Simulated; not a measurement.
# NaRb3Be2F7, r2SCAN: a self-consistent calculation at fixed positions

Program: an electronic-structure code (development build), plane waves with its own PAW datasets. The cell is a crystal's, with a point defect. It was generated, and needn't be a real material.

## Input

Lengths are in Å, energies in eV and positions fractional. Keys for the starting density, mixing and convergence are left out.

```yaml
crystal:
  lattice:
    - [5.682489, -0.006141, -0.001578]
    - [-2.846563, 4.902742, -0.008931]
    - [-0.002054, -0.014609, 7.351755]
  atoms:
    - { symbol: Na, position: [0.994191, 0.987747, 0.988131] }
    - { symbol: Rb, position: [0.019314, 0.008442, 0.494858] }
    - { symbol: Rb, position: [0.324627, 0.652821, 0.140385] }
    - { symbol: Rb, position: [0.656744, 0.326825, 0.851473] }
    - { symbol: Be, position: [0.331204, 0.659465, 0.748459] }
    - { symbol: Be, position: [0.674656, 0.338566, 0.253248] }
    - { symbol: F, position: [0.326675, 0.667752, 0.54701] }
    - { symbol: F, position: [0.6631, 0.32695, 0.45322] }
    - { symbol: F, position: [0.197019, 0.3926, 0.820646] }
    - { symbol: F, position: [0.61528, 0.803613, 0.83143] }
    - { symbol: F, position: [0.832062, 0.220166, 0.181658] }
    - { symbol: F, position: [0.386282, 0.188261, 0.172116] }
    - { symbol: F, position: [0.816883, 0.635283, 0.167001] }
kpoints:
  mp_grid: { grid: [4, 4, 3], shift: [0.0, 0.0, 0.5] }
magnetization:
  spin_polarized: false
scf:
  occupations: { method: fermi_dirac }
  lower_state_search: "off"
hamiltonian:
  pseudopotentials: { kind: paw }
  xc: r2scan
total_charge: -1
basis:
  ecutwfc: 500
```

## Result

- Free energy: -17187.2207 eV per cell, -1322.0939 eV per atom (its zero depends on the PAW datasets)
- Energy extrapolated to zero smearing: -17187.2165 eV per cell
- Valence electrons: 90
- k-points at the start of the run: 26
- Spin: not polarised

Electrons near each atom are the smooth valence density's integral over a sphere (radii in Å: Na 1.40, Rb 1.40, Be 1.31, F 0.96). The spheres may overlap, only waves up to 11 Å⁻¹ are summed, and the values aren't ionic charges.

| Atom | Electrons |
|---|---|
| Na 1 | 8.50 |
| Rb 2 | 7.48 |
| Rb 3 | 7.56 |
| Rb 4 | 7.55 |
| Be 5 | 6.21 |
| Be 6 | 6.81 |
| F 7 | 6.80 |
| F 8 | 6.81 |
| F 9 | 6.87 |
| F 10 | 6.83 |
| F 11 | 6.85 |
| F 12 | 6.83 |
| F 13 | 6.82 |

Long-wave Fourier components of the smooth valence density, as its integral over the cell times exp(-iG·r), in electrons:

| h k l | d, Å | Re | Im |
|---|---|---|---|
| 0 0 1 | 7.352 | 12.8 | -5.03 |
| 1 -1 0 | 4.920 | 4.22 | 3.11 |
| 1 0 0 | 4.911 | -1.46 | 4.07 |
| 0 1 0 | 4.900 | -3.38 | -5.33 |
| 1 -1 1 | 4.092 | -6.26 | 5.92 |
| 1 0 -1 | 4.088 | -2.08 | 6.30 |
| 1 -1 -1 | 4.086 | 20.1 | -2.55 |
| 0 1 -1 | 4.085 | 7.93 | 0.68 |
| 1 0 1 | 4.079 | 8.32 | 0.26 |
| 0 1 1 | 4.070 | -3.25 | -1.94 |
| 0 0 2 | 3.676 | 0.87 | -3.40 |
| 1 -1 2 | 2.947 | 3.58 | 1.21 |
| 1 0 -2 | 2.946 | 14.0 | -0.94 |
| 0 1 -2 | 2.946 | 3.89 | 3.51 |

This state isn't known to be the ground state.
